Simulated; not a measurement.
# Zr2As4LaCoO3, a composed functional: a self-consistent calculation at fixed positions

Program: an electronic-structure code (development build), plane waves with its own PAW datasets. The cell is a stack of two films. It was generated, and needn't be a real material.

## Input

Lengths are in Å, energies in eV and positions fractional. Keys for the starting density, mixing and convergence are left out.

```yaml
crystal:
  lattice:
    - [3.795055, 0.048653, 0.046785]
    - [0.048653, 3.957037, -0.119751]
    - [0.153572, -0.39308, 12.343302]
  atoms:
    - { symbol: Zr, position: [0.608379, 0.17882, 0.083269] }
    - { symbol: Zr, position: [0.121137, 0.594726, 0.358465] }
    - { symbol: As, position: [0.618574, 0.588201, 0.550359] }
    - { symbol: As, position: [0.124162, 0.177598, 0.5492] }
    - { symbol: As, position: [0.62255, 0.160621, 0.318161] }
    - { symbol: As, position: [0.089156, 0.630861, 0.122624] }
    - { symbol: La, position: [0.266423, 0.575684, 0.890933] }
    - { symbol: Co, position: [0.704199, 0.059574, 0.754616] }
    - { symbol: O, position: [0.201064, 0.010614, 0.760247] }
    - { symbol: O, position: [0.713686, 0.533732, 0.75901] }
    - { symbol: O, position: [0.694436, 0.019515, 0.905989] }
kpoints:
  mp_grid: { grid: [5, 5, 2], shift: [0.5, 0.0, 0.0] }
magnetization:
  spin_polarized: true
scf:
  occupations: { method: fermi_dirac, width: 0.0603 }
hamiltonian:
  pseudopotentials: { kind: paw }
  xc: { exchange: r2scan, correlation: pbesol }
basis:
  ecutwfc: 500
```

## Result

- Free energy: -41011.5987 eV per cell, -3728.3272 eV per atom (its zero depends on the PAW datasets)
- Energy extrapolated to zero smearing: -41011.5752 eV per cell
- Valence electrons: 130
- k-points at the start of the run: 26
- Spin: collinear
- Total spin moment of the cell: about 2.5 μB

Electrons near each atom are the smooth valence density's integral over a sphere (radii in Å: Zr 1.40, As 1.40, La 1.40, Co 1.39, O 0.95). The spheres may overlap, only waves up to 11 Å⁻¹ are summed, and the values aren't ionic charges. The spin moments are the program's own, from other spheres that don't overlap.

| Atom | Electrons | Spin moment, μB |
|---|---|---|
| Zr 1 | 9.96 | 0.01 |
| Zr 2 | 9.95 | 0.00 |
| As 3 | 14.03 | 0.00 |
| As 4 | 14.03 | 0.00 |
| As 5 | 14.34 | -0.01 |
| As 6 | 14.42 | 0.00 |
| La 7 | 8.32 | 0.00 |
| Co 8 | 17.34 | 2.10 |
| O 9 | 5.74 | 0.07 |
| O 10 | 5.75 | 0.06 |
| O 11 | 5.75 | 0.04 |

Long-wave Fourier components of the smooth valence density, as its integral over the cell times exp(-iG·r), in electrons:

| h k l | d, Å | Re | Im |
|---|---|---|---|
| 0 0 1 | 12.323 | -6.64 | 9.21 |
| 0 0 2 | 6.161 | -6.90 | -2.23 |
| 0 0 3 | 4.108 | -10.6 | -11.7 |
| 0 1 0 | 3.950 | 3.32 | -10.6 |
| 0 1 -1 | 3.832 | 2.51 | -6.81 |
| 1 0 0 | 3.793 | -4.96 | 13.6 |
| 0 1 1 | 3.695 | 4.62 | 21.2 |
| 1 0 1 | 3.652 | -10.3 | -5.62 |
| 1 0 -1 | 3.599 | 11.4 | 5.17 |
| 0 1 -2 | 3.424 | -18.8 | -4.01 |
| 1 0 2 | 3.268 | 0.49 | -22.0 |
| 0 1 2 | 3.235 | -13.3 | 11.3 |
| 1 0 -2 | 3.193 | 8.31 | -6.07 |
| 0 0 4 | 3.081 | 0.39 | -36.7 |

This state isn't known to be the ground state.
